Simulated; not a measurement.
# F6KVCs2, a composed functional: a self-consistent calculation at fixed positions

Program: an electronic-structure code (development build), plane waves with its own PAW datasets. The cell is a slab in vacuum. It was generated, and needn't be a real material.

## Input

Lengths are in Å, energies in eV and positions fractional. Keys for the starting density, mixing and convergence are left out.

```yaml
crystal:
  lattice:
    - [6.610048, 0.0, 0.0]
    - [3.447046, 5.680719, 0.0]
    - [0.0, 0.0, 20.98921724]
  atoms:
    - { symbol: F, position: [0.998535, 0.416244, 0.51996418] }
    - { symbol: F, position: [0.424793, 0.992624, 0.52153926] }
    - { symbol: F, position: [0.271351, 0.837384, 0.41274118] }
    - { symbol: F, position: [0.849368, 0.264066, 0.41523147] }
    - { symbol: F, position: [0.270392, 0.274268, 0.4119903] }
    - { symbol: F, position: [0.988831, 0.991958, 0.52167412] }
    - { symbol: K, position: [0.813067, 0.794121, 0.59503016] }
    - { symbol: V, position: [0.135215, 0.124677, 0.46797981] }
    - { symbol: Cs, position: [0.47276, 0.461274, 0.52941731] }
    - { symbol: Cs, position: [0.790274, 0.792018, 0.40496984] }
kpoints:
  mp_grid: { grid: [3, 3, 1], shift: [0.5, 0.0, 0.0] }
magnetization:
  spin_polarized: false
scf:
  occupations: { method: cold, width: 0.1563 }
  lower_state_search: "off"
hamiltonian:
  pseudopotentials: { kind: paw }
  xc: { exchange: { rpw86: 0.13, b88: 0.87 }, correlation: pbe }
efield:
  axis: 3
  dipole_correction: true
basis:
  ecutwfc: 420
```

## Result

- Free energy: -20733.2914 eV per cell, -2073.3291 eV per atom (its zero depends on the PAW datasets)
- Energy extrapolated to zero smearing: -20733.2396 eV per cell
- Valence electrons: 82
- k-points at the start of the run: 5
- Spin: not polarised

Electrons near each atom are the smooth valence density's integral over a sphere (radii in Å: F 0.96, K 1.40, V 1.40, Cs 1.40). The spheres may overlap, only waves up to 11 Å⁻¹ are summed, and the values aren't ionic charges.

| Atom | Electrons |
|---|---|
| F 1 | 6.70 |
| F 2 | 6.70 |
| F 3 | 6.66 |
| F 4 | 6.67 |
| F 5 | 6.66 |
| F 6 | 6.70 |
| K 7 | 7.81 |
| V 8 | 12.55 |
| Cs 9 | 6.68 |
| Cs 10 | 6.68 |

Long-wave Fourier components of the smooth valence density, as its integral over the cell times exp(-iG·r), in electrons:

| h k l | d, Å | Re | Im |
|---|---|---|---|
| 0 0 1 | 20.989 | -74.4 | -9.12 |
| 0 0 2 | 10.495 | 54.6 | 14.8 |
| 0 0 3 | 6.996 | -29.9 | -14.8 |
| 1 1 0 | 5.775 | -7.13 | -13.5 |
| 0 1 0 | 5.681 | 14.7 | -6.58 |
| 1 0 0 | 5.651 | 14.9 | -6.98 |
| 1 1 1 | 5.568 | -0.32 | 12.1 |
| 1 1 -1 | 5.568 | 11.8 | 15.0 |
| 0 1 1 | 5.483 | -19.0 | 5.21 |
| 0 1 -1 | 5.483 | -8.33 | 9.82 |
| 1 0 1 | 5.457 | -19.4 | 5.78 |
| 1 0 -1 | 5.457 | -8.13 | 9.68 |
| 0 0 4 | 5.247 | 8.10 | 9.09 |
| 1 1 2 | 5.060 | 8.24 | -11.0 |

This state isn't known to be the ground state.
